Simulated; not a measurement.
# O, r2SCAN: a self-consistent calculation at fixed positions

Program: an electronic-structure code (development build), plane waves with its own PAW datasets. The system is an isolated atom, molecule or cluster in a periodic box.

## Input

Lengths are in Å, energies in eV and positions fractional. Keys for the starting density, mixing and convergence are left out.

```yaml
crystal:
  lattice:
    - [11.52974, 0.0, 0.0]
    - [0.0, 9.534398, 0.0]
    - [0.0, 0.0, 9.380458]
  atoms:
    - { symbol: O, position: [0.607117, 0.305683, 0.316307] }
kpoints:
  mp_grid: { grid: [1, 1, 1], shift: [0.0, 0.0, 0.0] }
magnetization:
  spin_polarized: false
scf:
  occupations: { method: fermi_dirac }
  lower_state_search: "off"
hamiltonian:
  pseudopotentials: { kind: paw }
  xc: r2scan
basis:
  ecutwfc: 500
```

## Result

- Free energy: -560.6442 eV per cell, -560.6442 eV per atom (its zero depends on the PAW datasets)
- Energy extrapolated to zero smearing: -560.4533 eV per cell
- Valence electrons: 6
- k-points at the start of the run: 1
- Spin: not polarised

Electrons near each atom are the smooth valence density's integral over a sphere (radii in Å: O 0.95). The spheres may overlap, only waves up to 11 Å⁻¹ are summed, and the values aren't ionic charges.

| Atom | Electrons |
|---|---|
| O 1 | 5.02 |

Long-wave Fourier components of the smooth valence density, as its integral over the cell times exp(-iG·r), in electrons:

| h k l | d, Å | Re | Im |
|---|---|---|---|
| 1 0 0 | 11.530 | -4.57 | 3.64 |
| 0 1 0 | 9.534 | -1.98 | -5.42 |
| 0 0 1 | 9.380 | -2.33 | -5.27 |
| 1 1 0 | 7.348 | 4.80 | 2.93 |
| 1 -1 0 | 7.348 | -1.79 | -5.33 |
| 1 0 1 | 7.276 | 4.98 | 2.60 |
| 1 0 -1 | 7.276 | -1.42 | -5.43 |
| 0 1 1 | 6.687 | -4.00 | 3.85 |
| 0 1 -1 | 6.687 | 5.54 | 0.37 |
| 1 1 1 | 5.784 | 0.71 | -5.36 |
| 1 1 -1 | 5.784 | -4.45 | 3.08 |
| 1 -1 1 | 5.784 | -4.00 | 3.65 |
| 1 -1 -1 | 5.784 | 5.39 | 0.51 |
| 2 0 0 | 5.765 | 1.21 | -5.27 |

This state isn't known to be the ground state.
